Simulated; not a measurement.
# Bi4S4Br4, RPBE: a self-consistent calculation at fixed positions

Program: an electronic-structure code (development build), plane waves with its own PAW datasets. The cell is a known structure type with other elements put in, at an estimated volume, with no exact symmetry. It was generated, and needn't be a real material.

## Input

Lengths are in Å, energies in eV and positions fractional. Keys for the starting density, mixing and convergence are left out.

```yaml
crystal:
  lattice:
    - [8.19911171, -0.16446945, 0.14866979]
    - [-0.19892187, 9.22749889, -0.38589942]
    - [0.07433489, -0.15953193, 4.04007955]
  atoms:
    - { symbol: Bi, position: [0.141272, 0.118662, 0.260002] }
    - { symbol: Bi, position: [0.86307, 0.857957, 0.795342] }
    - { symbol: Bi, position: [0.637543, 0.356121, 0.236777] }
    - { symbol: Bi, position: [0.342864, 0.656467, 0.790788] }
    - { symbol: S, position: [0.822671, 0.024144, 0.197933] }
    - { symbol: S, position: [0.202778, 0.973475, 0.756757] }
    - { symbol: S, position: [0.307331, 0.46616, 0.251762] }
    - { symbol: S, position: [0.723985, 0.543216, 0.734597] }
    - { symbol: Br, position: [0.487598, 0.820559, 0.267815] }
    - { symbol: Br, position: [0.530886, 0.16636, 0.716533] }
    - { symbol: Br, position: [0.985442, 0.687236, 0.237234] }
    - { symbol: Br, position: [0.009264, 0.304545, 0.755063] }
kpoints:
  mp_grid: { grid: [3, 2, 5], shift: [0.0, 0.0, 0.0] }
magnetization:
  spin_polarized: false
scf:
  occupations: { method: fermi_dirac }
  lower_state_search: "off"
hamiltonian:
  pseudopotentials: { kind: paw }
  xc: rpbe
basis:
  ecutwfc: 420
```

## Result

- Free energy: -64429.0282 eV per cell, -5369.0857 eV per atom (its zero depends on the PAW datasets)
- Energy extrapolated to zero smearing: -64429.0267 eV per cell
- Valence electrons: 112
- k-points at the start of the run: 16
- Spin: not polarised

Electrons near each atom are the smooth valence density's integral over a sphere (radii in Å: Bi 1.40, S 1.32, Br 1.40). The spheres may overlap, only waves up to 11 Å⁻¹ are summed, and the values aren't ionic charges.

| Atom | Electrons |
|---|---|
| Bi 1 | 12.80 |
| Bi 2 | 12.95 |
| Bi 3 | 12.62 |
| Bi 4 | 12.64 |
| S 5 | 5.60 |
| S 6 | 5.47 |
| S 7 | 5.26 |
| S 8 | 5.24 |
| Br 9 | 6.16 |
| Br 10 | 6.15 |
| Br 11 | 6.15 |
| Br 12 | 6.13 |

Long-wave Fourier components of the smooth valence density, as its integral over the cell times exp(-iG·r), in electrons:

| h k l | d, Å | Re | Im |
|---|---|---|---|
| 0 1 0 | 9.200 | 4.05 | 2.49 |
| 1 0 0 | 8.190 | 2.43 | -0.32 |
| 1 -1 0 | 6.241 | 14.6 | -2.73 |
| 1 1 0 | 6.001 | 18.1 | -0.23 |
| 0 2 0 | 4.600 | -5.11 | -0.81 |
| 2 0 0 | 4.095 | -4.36 | 0.93 |
| 1 -2 0 | 4.080 | 25.4 | 0.15 |
| 0 0 1 | 4.028 | 5.65 | -0.44 |
| 1 2 0 | 3.945 | -20.8 | -2.63 |
| 0 1 -1 | 3.804 | 17.5 | 3.92 |
| 2 -1 0 | 3.797 | 32.4 | 1.12 |
| 2 1 0 | 3.688 | -27.3 | -2.90 |
| 1 0 1 | 3.664 | 1.54 | 2.96 |
| 0 1 1 | 3.586 | -16.4 | 4.14 |

This state isn't known to be the ground state.
